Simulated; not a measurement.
# Cu2Tb, PBE: a self-consistent calculation at fixed positions

Program: an electronic-structure code (development build), plane waves with its own PAW datasets. The cell is a known structure type with other elements put in, at an estimated volume. It was generated, and needn't be a real material.

## Input

Lengths are in Å, energies in eV and positions fractional. Keys for the starting density, mixing and convergence are left out.

```yaml
crystal:
  lattice:
    - [2.02274583, 3.50349734, 0.0]
    - [-2.02274583, 3.50349734, 0.0]
    - [0.0, 0.0, 3.93592016]
  atoms:
    - { symbol: Cu, position: [0.3333, 0.3334, 0.5], spin: 1.0 }
    - { symbol: Cu, position: [0.6666, 0.6667, 0.5], spin: 1.0 }
    - { symbol: Tb, position: [0.0, 0.0, 0.0], spin: 6.0 }
kpoints:
  mp_grid: { grid: [5, 5, 5], shift: [0.0, 0.0, 0.5] }
magnetization:
  spin_polarized: true
scf:
  occupations: { method: gaussian, width: 0.0144 }
hamiltonian:
  pseudopotentials: { kind: paw }
  xc: pbe
basis:
  ecutwfc: 420
```

## Result

- Free energy: -23194.6308 eV per cell, -7731.5436 eV per atom (its zero depends on the PAW datasets)
- Energy extrapolated to zero smearing: -23194.6305 eV per cell
- Valence electrons: 57
- k-points at the start of the run: 63 (the crystal's symmetry wasn't imposed)
- Spin: collinear
- Total spin moment of the cell: about 5.9 μB

Electrons near each atom are the smooth valence density's integral over a sphere (radii in Å: Cu 1.40, Tb 1.40). The spheres may overlap, only waves up to 11 Å⁻¹ are summed, and the values aren't ionic charges. The spin moments are the program's own, from other spheres that don't overlap.

| Atom | Electrons | Spin moment, μB |
|---|---|---|
| Cu 1 | 18.68 | 0.00 |
| Cu 2 | 18.68 | 0.00 |
| Tb 3 | 16.69 | 5.83 |

Long-wave Fourier components of the smooth valence density, as the integral over the cell of the density times exp(-iG·r), in electrons:

| h k l | d, Å | Re | Im |
|---|---|---|---|
| 0 0 1 | 3.936 | -18.5 | 0.00 |
| 0 1 0 | 3.503 | -2.68 | 0.00 |
| 1 0 0 | 3.503 | -2.68 | 0.00 |
| 1 1 0 | 3.503 | -2.67 | 0.00 |
| 0 1 1 | 2.617 | 23.8 | 0.00 |
| 0 1 -1 | 2.617 | 23.8 | 0.00 |
| 1 0 1 | 2.617 | 23.8 | 0.00 |
| 1 0 -1 | 2.617 | 23.8 | 0.00 |
| 1 1 1 | 2.617 | 23.8 | 0.00 |
| 1 1 -1 | 2.617 | 23.8 | 0.00 |
| 1 -1 0 | 2.023 | 30.6 | 0.01 |
| 1 2 0 | 2.023 | 30.6 | -0.01 |
| 2 1 0 | 2.023 | 30.6 | 0.01 |
| 0 0 2 | 1.968 | 29.9 | 0.00 |

This state isn't known to be the ground state. An open f shell has many self-consistent states, and a run often ends in a higher one.
